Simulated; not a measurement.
# Ni2Ce2Ge4, a composed functional: a self-consistent calculation at fixed positions

Program: an electronic-structure code (development build), plane waves with its own PAW datasets. The cell is a known structure type with other elements put in, then strained and with its atoms displaced. It was generated, and needn't be a real material.

## Input

Lengths are in Å, energies in eV and positions fractional. Keys for the starting density, mixing and convergence are left out.

```yaml
crystal:
  lattice:
    - [4.085126, 0.028078, -0.10959]
    - [2.008662, -4.888492, -0.07603]
    - [0.185392, -0.029753, -7.050503]
  atoms:
    - { symbol: Ni, position: [0.855449, 0.38209, 0.728499] }
    - { symbol: Ni, position: [0.223151, 0.551238, 0.238154] }
    - { symbol: Ce, position: [0.110225, 0.843369, 0.725926] }
    - { symbol: Ce, position: [0.918792, 0.182185, 0.216944] }
    - { symbol: Ge, position: [0.392306, 0.273316, 0.959995] }
    - { symbol: Ge, position: [0.625988, 0.684972, 0.462286] }
    - { symbol: Ge, position: [0.636012, 0.721134, 0.055979] }
    - { symbol: Ge, position: [0.335553, 0.284354, 0.556648] }
kpoints:
  mp_grid: { grid: [5, 4, 3], shift: [0.0, 0.0, 0.5] }
magnetization:
  spin_polarized: false
scf:
  occupations: { method: cold, width: 0.015 }
  lower_state_search: "off"
hamiltonian:
  pseudopotentials: { kind: paw }
  xc: { exchange: rpw86, correlation: vwn5 }
basis:
  ecutwfc: 420
```

## Result

- Free energy: -42644.7535 eV per cell, -5330.5942 eV per atom (its zero depends on the PAW datasets)
- Energy extrapolated to zero smearing: -42644.7535 eV per cell
- Valence electrons: 116
- k-points at the start of the run: 31
- Spin: not polarised

Electrons near each atom are the smooth valence density's integral over a sphere (radii in Å: Ni 1.38, Ce 1.40, Ge 1.40). The spheres may overlap, only waves up to 11 Å⁻¹ are summed, and the values aren't ionic charges.

| Atom | Electrons |
|---|---|
| Ni 1 | 18.04 |
| Ni 2 | 17.95 |
| Ce 3 | 9.60 |
| Ce 4 | 9.59 |
| Ge 5 | 13.22 |
| Ge 6 | 13.18 |
| Ge 7 | 13.12 |
| Ge 8 | 13.29 |

Long-wave Fourier components of the smooth valence density, as its integral over the cell times exp(-iG·r), in electrons:

| h k l | d, Å | Re | Im |
|---|---|---|---|
| 0 0 1 | 7.043 | -0.50 | 0.21 |
| 0 1 0 | 4.902 | -30.5 | -7.21 |
| 0 1 1 | 4.041 | 19.6 | 4.24 |
| 0 1 -1 | 4.006 | -12.6 | -5.37 |
| 1 0 0 | 3.786 | -6.71 | -4.17 |
| 1 1 0 | 3.748 | -9.72 | -3.92 |
| 0 0 2 | 3.521 | -4.77 | -14.2 |
| 1 0 1 | 3.401 | -13.0 | 6.90 |
| 1 1 1 | 3.383 | 13.9 | 4.86 |
| 1 0 -1 | 3.273 | 7.55 | -5.26 |
| 1 1 -1 | 3.239 | -14.2 | 6.77 |
| 0 1 2 | 2.872 | 9.19 | 7.51 |
| 0 1 -2 | 2.848 | 12.7 | 1.15 |
| 1 0 2 | 2.640 | -35.1 | -0.53 |

This state isn't known to be the ground state.
